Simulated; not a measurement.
# Bi2O4Br2Sr2, a composed functional: a self-consistent calculation at fixed positions

Program: an electronic-structure code (development build), plane waves with its own PAW datasets. The cell is a known structure type with other elements put in, at an estimated volume, with no exact symmetry. It was generated, and needn't be a real material.

## Input

Lengths are in Å, energies in eV and positions fractional. Keys for the starting density, mixing and convergence are left out.

```yaml
crystal:
  lattice:
    - [5.90533025, -0.01883354, 0.05310213]
    - [2.97360294, -6.40886068, -0.19878119]
    - [-0.05198283, -0.19840404, -5.82356112]
  atoms:
    - { symbol: Bi, position: [0.086299, 0.830201, 0.757115] }
    - { symbol: Bi, position: [0.915691, 0.164748, 0.23341] }
    - { symbol: O, position: [0.244136, 0.007054, 0.993338] }
    - { symbol: O, position: [0.75215, 0.998983, 0.494284] }
    - { symbol: O, position: [0.756002, 0.005447, 0.005407] }
    - { symbol: O, position: [0.246298, 0.989837, 0.500813] }
    - { symbol: Br, position: [0.740966, 0.520043, 0.752057] }
    - { symbol: Br, position: [0.252441, 0.483552, 0.24663] }
    - { symbol: Sr, position: [0.389386, 0.219699, 0.765233] }
    - { symbol: Sr, position: [0.600519, 0.794669, 0.262151] }
kpoints:
  mp_grid: { grid: [4, 3, 3], shift: [0.0, 0.0, 0.0] }
magnetization:
  spin_polarized: false
scf:
  occupations: { method: cold, width: 0.2267 }
  lower_state_search: "off"
hamiltonian:
  pseudopotentials: { kind: paw }
  xc: { exchange: r2scan, correlation: pbesol }
basis:
  ecutwfc: 500
```

## Result

- Free energy: -39863.9996 eV per cell, -3986.4000 eV per atom (its zero depends on the PAW datasets)
- Energy extrapolated to zero smearing: -39863.9996 eV per cell
- Valence electrons: 88
- k-points at the start of the run: 19
- Spin: not polarised

Electrons near each atom are the smooth valence density's integral over a sphere (radii in Å: Bi 1.40, O 0.95, Br 1.40, Sr 1.40). The spheres may overlap, only waves up to 11 Å⁻¹ are summed, and the values aren't ionic charges.

| Atom | Electrons |
|---|---|
| Bi 1 | 12.57 |
| Bi 2 | 12.61 |
| O 3 | 5.68 |
| O 4 | 5.65 |
| O 5 | 5.68 |
| O 6 | 5.65 |
| Br 7 | 6.13 |
| Br 8 | 6.13 |
| Sr 9 | 8.04 |
| Sr 10 | 8.06 |

Long-wave Fourier components of the smooth valence density, as the integral over the cell of the density times exp(-iG·r), in electrons:

| h k l | d, Å | Re | Im |
|---|---|---|---|
| 0 1 0 | 6.388 | 27.7 | 0.11 |
| 0 0 1 | 5.812 | 2.11 | -0.11 |
| 1 1 0 | 5.375 | 8.78 | 0.33 |
| 1 0 0 | 5.345 | 8.65 | -0.48 |
| 0 1 1 | 4.455 | -6.14 | -3.41 |
| 0 1 -1 | 4.158 | 7.06 | -1.43 |
| 1 0 -1 | 4.027 | -8.17 | -0.45 |
| 1 1 1 | 3.971 | -7.04 | 0.51 |
| 1 1 -1 | 3.922 | 9.06 | 0.26 |
| 1 0 1 | 3.848 | 10.8 | -0.36 |
| 1 2 0 | 3.466 | 6.83 | -0.26 |
| 1 -1 0 | 3.442 | 5.32 | 0.43 |
| 0 2 0 | 3.194 | 7.72 | 0.32 |
| 1 -1 -1 | 3.052 | -30.4 | -0.74 |

This state isn't known to be the ground state.
